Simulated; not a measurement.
# TlSi2, a composed functional: a self-consistent calculation at fixed positions

Program: an electronic-structure code (development build), plane waves with its own PAW datasets. The cell is a crystal's, with a point defect. It was generated, and needn't be a real material.

## Input

Lengths are in Å, energies in eV and positions fractional. Keys for the starting density, mixing and convergence are left out.

```yaml
crystal:
  lattice:
    - [3.955904, 0.138442, 0.019475]
    - [-1.858057, 3.306687, -0.069082]
    - [0.020629, -0.072586, 4.157136]
  atoms:
    - { symbol: Tl, position: [0.943539, 0.939093, 0.002627] }
    - { symbol: Si, position: [0.301399, 0.572206, 0.470533] }
    - { symbol: Si, position: [0.679549, 0.312413, 0.499417] }
kpoints:
  mp_grid: { grid: [5, 5, 4], shift: [0.5, 0.5, 0.5] }
magnetization:
  spin_polarized: false
scf:
  occupations: { method: fermi_dirac, width: 0.0424 }
  lower_state_search: "off"
hamiltonian:
  pseudopotentials: { kind: paw }
  xc: { exchange: pbe, correlation: pbe }
basis:
  ecutwfc: 420
```

## Result

- Free energy: -12713.6203 eV per cell, -4237.8734 eV per atom (its zero depends on the PAW datasets)
- Energy extrapolated to zero smearing: -12713.6151 eV per cell
- Valence electrons: 21
- k-points at the start of the run: 50
- Spin: not polarised

Electrons near each atom are the smooth valence density's integral over a sphere (radii in Å: Tl 1.40, Si 1.40). The spheres may overlap, only waves up to 11 Å⁻¹ are summed, and the values aren't ionic charges.

| Atom | Electrons |
|---|---|
| Tl 1 | 11.38 |
| Si 2 | 3.71 |
| Si 3 | 3.72 |

Long-wave Fourier components of the smooth valence density, as its integral over the cell times exp(-iG·r), in electrons:

| h k l | d, Å | Re | Im |
|---|---|---|---|
| 0 0 1 | 4.155 | 4.99 | -0.53 |
| 1 0 0 | 3.517 | 6.37 | 2.72 |
| 0 1 0 | 3.368 | 5.31 | 2.18 |
| 1 -1 0 | 3.306 | 6.52 | 0.12 |
| 1 0 -1 | 2.695 | 6.37 | 2.17 |
| 1 0 1 | 2.674 | 6.11 | 2.07 |
| 0 1 -1 | 2.663 | 6.44 | 2.58 |
| 1 -1 1 | 2.622 | 6.53 | -0.40 |
| 0 1 1 | 2.572 | 6.22 | 2.49 |
| 1 -1 -1 | 2.553 | 6.05 | -0.23 |
| 0 0 2 | 2.078 | 4.38 | -0.07 |
| 1 1 0 | 2.014 | 2.84 | 2.58 |
| 2 -1 0 | 1.974 | 3.34 | 1.22 |
| 1 -2 0 | 1.895 | 2.94 | -1.22 |

This state isn't known to be the ground state.
